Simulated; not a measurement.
# C3ErB, PBE: a self-consistent calculation at fixed positions

Program: an electronic-structure code (development build), plane waves with its own PAW datasets. The cell is disordered. It was generated, and needn't be a real material.

## Input

Lengths are in Å, energies in eV and positions fractional. Keys for the starting density, mixing and convergence are left out.

```yaml
crystal:
  lattice:
    - [3.033025, -0.693921, -0.249271]
    - [1.132319, 4.206556, -0.070984]
    - [-0.171237, -0.381742, 3.67766]
  atoms:
    - { symbol: C, position: [0.818071, 0.953217, 0.694454] }
    - { symbol: C, position: [0.605661, 0.877382, 0.196897] }
    - { symbol: C, position: [0.31589, 0.808321, 0.603195] }
    - { symbol: Er, position: [0.098791, 0.30188, 0.324324] }
    - { symbol: B, position: [0.670856, 0.563073, 0.849274] }
kpoints:
  mp_grid: { grid: [6, 4, 5], shift: [0.0, 0.0, 0.5] }
magnetization:
  spin_polarized: false
scf:
  occupations: { method: fermi_dirac }
  lower_state_search: "off"
hamiltonian:
  pseudopotentials: { kind: paw }
  xc: pbe
basis:
  ecutwfc: 420
```

## Result

- Free energy: -12987.6448 eV per cell, -2597.5290 eV per atom (its zero depends on the PAW datasets)
- Energy extrapolated to zero smearing: -12987.4365 eV per cell
- Valence electrons: 37
- k-points at the start of the run: 62
- Spin: not polarised

Electrons near each atom are the smooth valence density's integral over a sphere (radii in Å: C 1.06, Er 1.40, B 1.15). The spheres may overlap, only waves up to 11 Å⁻¹ are summed, and the values aren't ionic charges.

| Atom | Electrons |
|---|---|
| C 1 | 3.81 |
| C 2 | 3.70 |
| C 3 | 3.89 |
| Er 4 | 20.35 |
| B 5 | 2.95 |

Long-wave Fourier components of the smooth valence density, as its integral over the cell times exp(-iG·r), in electrons:

| h k l | d, Å | Re | Im |
|---|---|---|---|
| 0 1 0 | 4.320 | -1.35 | -10.1 |
| 0 0 1 | 3.654 | -8.47 | -11.6 |
| 1 0 0 | 3.104 | 9.64 | -5.95 |
| 0 1 -1 | 2.978 | 13.6 | 1.11 |
| 0 1 1 | 2.633 | -11.1 | 8.42 |
| 1 1 0 | 2.553 | -10.5 | -8.22 |
| 1 -1 0 | 2.490 | 3.37 | 14.7 |
| 1 0 -1 | 2.488 | 1.71 | 12.9 |
| 1 1 -1 | 2.262 | 9.16 | -7.96 |
| 1 0 1 | 2.260 | -10.7 | -2.89 |
| 0 2 0 | 2.160 | -8.12 | 9.10 |
| 1 -1 -1 | 2.063 | -10.0 | -2.55 |
| 1 -1 1 | 2.051 | 8.92 | -6.99 |
| 0 2 -1 | 1.970 | -1.61 | -11.0 |

This state isn't known to be the ground state.
